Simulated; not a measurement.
# Li4Au2Br8, a composed functional: a self-consistent calculation at fixed positions

Program: an electronic-structure code (development build), plane waves with its own PAW datasets. The cell is a known structure type with other elements put in, at an estimated volume. It was generated, and needn't be a real material.

## Input

Lengths are in Å, energies in eV and positions fractional. Keys for the starting density, mixing and convergence are left out.

```yaml
crystal:
  lattice:
    - [-7.804454, 0.0, 0.0]
    - [3.57112, -3.95084, 5.330843]
    - [-3.57112, 3.95084, 5.330843]
  atoms:
    - { symbol: Li, position: [0.75, 0.812, 0.812] }
    - { symbol: Li, position: [0.25, 0.188, 0.188] }
    - { symbol: Li, position: [0.0, 0.5, 0.5] }
    - { symbol: Li, position: [0.5, 0.5, 0.5] }
    - { symbol: Au, position: [0.5, 0.0, 0.5] }
    - { symbol: Au, position: [0.0, 0.5, 0.0] }
    - { symbol: Br, position: [0.9982, 0.2613, 0.7533] }
    - { symbol: Br, position: [0.5018, 0.7533, 0.2613] }
    - { symbol: Br, position: [0.0018, 0.7387, 0.2467] }
    - { symbol: Br, position: [0.4982, 0.2467, 0.7387] }
    - { symbol: Br, position: [0.0023, 0.266, 0.25] }
    - { symbol: Br, position: [0.4977, 0.25, 0.266] }
    - { symbol: Br, position: [0.9977, 0.734, 0.75] }
    - { symbol: Br, position: [0.5023, 0.75, 0.734] }
kpoints:
  mp_grid: { grid: [3, 3, 3], shift: [0.5, 0.0, 0.0] }
magnetization:
  spin_polarized: false
scf:
  occupations: { method: cold, width: 0.0133 }
  lower_state_search: "off"
hamiltonian:
  pseudopotentials: { kind: paw }
  xc:
    exchange: { pbe: { weight: 1.0, kappa: 1.037, mu: 0.2538 } }
    correlation: { pbe: { weight: 1.0, beta: 0.0359 } }
basis:
  ecutwfc: 420
```

## Result

- Free energy: -49835.1208 eV per cell, -3559.6515 eV per atom (its zero depends on the PAW datasets)
- Energy extrapolated to zero smearing: -49835.1207 eV per cell
- Valence electrons: 106
- k-points at the start of the run: 10
- Spin: not polarised

Electrons near each atom are the smooth valence density's integral over a sphere (radii in Å: Li 1.40, Au 1.40, Br 1.40). The spheres may overlap, only waves up to 11 Å⁻¹ are summed, and the values aren't ionic charges.

| Atom | Electrons |
|---|---|
| Li 1 | 3.28 |
| Li 2 | 3.28 |
| Li 3 | 2.67 |
| Li 4 | 2.67 |
| Au 5 | 17.78 |
| Au 6 | 17.78 |
| Br 7 | 6.11 |
| Br 8 | 6.11 |
| Br 9 | 6.11 |
| Br 10 | 6.11 |
| Br 11 | 6.21 |
| Br 12 | 6.21 |
| Br 13 | 6.21 |
| Br 14 | 6.21 |

Long-wave Fourier components of the smooth valence density, as its integral over the cell times exp(-iG·r), in electrons:

| h k l | d, Å | Re | Im |
|---|---|---|---|
| 0 1 0 | 6.348 | -4.82 | 0.00 |
| 0 0 1 | 6.348 | -4.82 | 0.00 |
| 1 0 1 | 6.283 | 30.8 | 0.00 |
| 1 -1 0 | 6.283 | -30.8 | 0.00 |
| 0 1 1 | 5.331 | -30.4 | 0.00 |
| 0 1 -1 | 3.951 | -19.8 | 0.00 |
| 1 1 1 | 3.922 | -2.81 | 0.00 |
| 1 -1 -1 | 3.922 | 2.81 | 0.00 |
| 2 -1 1 | 3.889 | -27.7 | 0.00 |
| 1 -2 0 | 3.767 | 3.10 | 0.00 |
| 1 0 2 | 3.767 | -3.10 | 0.00 |
| 1 0 -1 | 3.451 | 31.4 | 0.00 |
| 1 1 0 | 3.451 | -31.4 | 0.00 |
| 2 0 1 | 3.420 | -6.72 | 0.00 |

This state isn't known to be the ground state.
